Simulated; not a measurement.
# La2S2O2, PBE: a self-consistent calculation at fixed positions

Program: an electronic-structure code (development build), plane waves with its own PAW datasets. The cell is a known structure type with other elements put in, at an estimated volume. It was generated, and needn't be a real material.

## Input

Lengths are in Å, energies in eV and positions fractional. Keys for the starting density, mixing and convergence are left out.

```yaml
crystal:
  lattice:
    - [3.94304, 0.0, 0.0]
    - [0.0, 3.94304, 0.0]
    - [0.0, 0.0, 6.829578]
  atoms:
    - { symbol: La, position: [0.25, 0.25, 0.23005] }
    - { symbol: La, position: [0.75, 0.75, 0.76995] }
    - { symbol: S, position: [0.25, 0.25, 0.6504] }
    - { symbol: S, position: [0.75, 0.75, 0.3496] }
    - { symbol: O, position: [0.75, 0.25, 0.0] }
    - { symbol: O, position: [0.25, 0.75, 0.0] }
kpoints:
  mp_grid: { grid: [5, 5, 3], shift: [0.5, 0.5, 0.0] }
magnetization:
  spin_polarized: false
scf:
  occupations: { method: gaussian, width: 0.0751 }
  lower_state_search: "off"
hamiltonian:
  pseudopotentials: { kind: paw }
  xc: pbe
basis:
  ecutwfc: 420
```

## Result

- Free energy: -15446.7675 eV per cell, -2574.4612 eV per atom (its zero depends on the PAW datasets)
- Energy extrapolated to zero smearing: -15446.7623 eV per cell
- Valence electrons: 46
- k-points at the start of the run: 12
- Spin: not polarised

Electrons near each atom are the smooth valence density's integral over a sphere (radii in Å: La 1.40, S 1.32, O 0.95). The spheres may overlap, only waves up to 11 Å⁻¹ are summed, and the values aren't ionic charges.

| Atom | Electrons |
|---|---|
| La 1 | 8.25 |
| La 2 | 8.25 |
| S 3 | 5.34 |
| S 4 | 5.34 |
| O 5 | 5.53 |
| O 6 | 5.53 |

Long-wave Fourier components of the smooth valence density, as the integral over the cell of the density times exp(-iG·r), in electrons:

| h k l | d, Å | Re | Im |
|---|---|---|---|
| 0 0 1 | 6.830 | 7.64 | 0.00 |
| 0 0 2 | 3.415 | -1.85 | 0.00 |
| 0 1 1 | 3.415 | -4.55 | 0.00 |
| 0 1 -1 | 3.415 | 4.55 | 0.00 |
| 1 0 1 | 3.415 | -4.55 | 0.00 |
| 1 0 -1 | 3.415 | 4.55 | 0.00 |
| 1 1 0 | 2.788 | -3.17 | 0.00 |
| 1 -1 0 | 2.788 | 3.17 | 0.00 |
| 0 1 2 | 2.581 | -5.19 | 0.00 |
| 0 1 -2 | 2.581 | 5.19 | 0.00 |
| 1 0 2 | 2.581 | -5.19 | 0.00 |
| 1 0 -2 | 2.581 | 5.19 | 0.00 |
| 1 1 1 | 2.581 | 9.55 | 0.00 |
| 1 1 -1 | 2.581 | 9.55 | 0.00 |

This state isn't known to be the ground state.
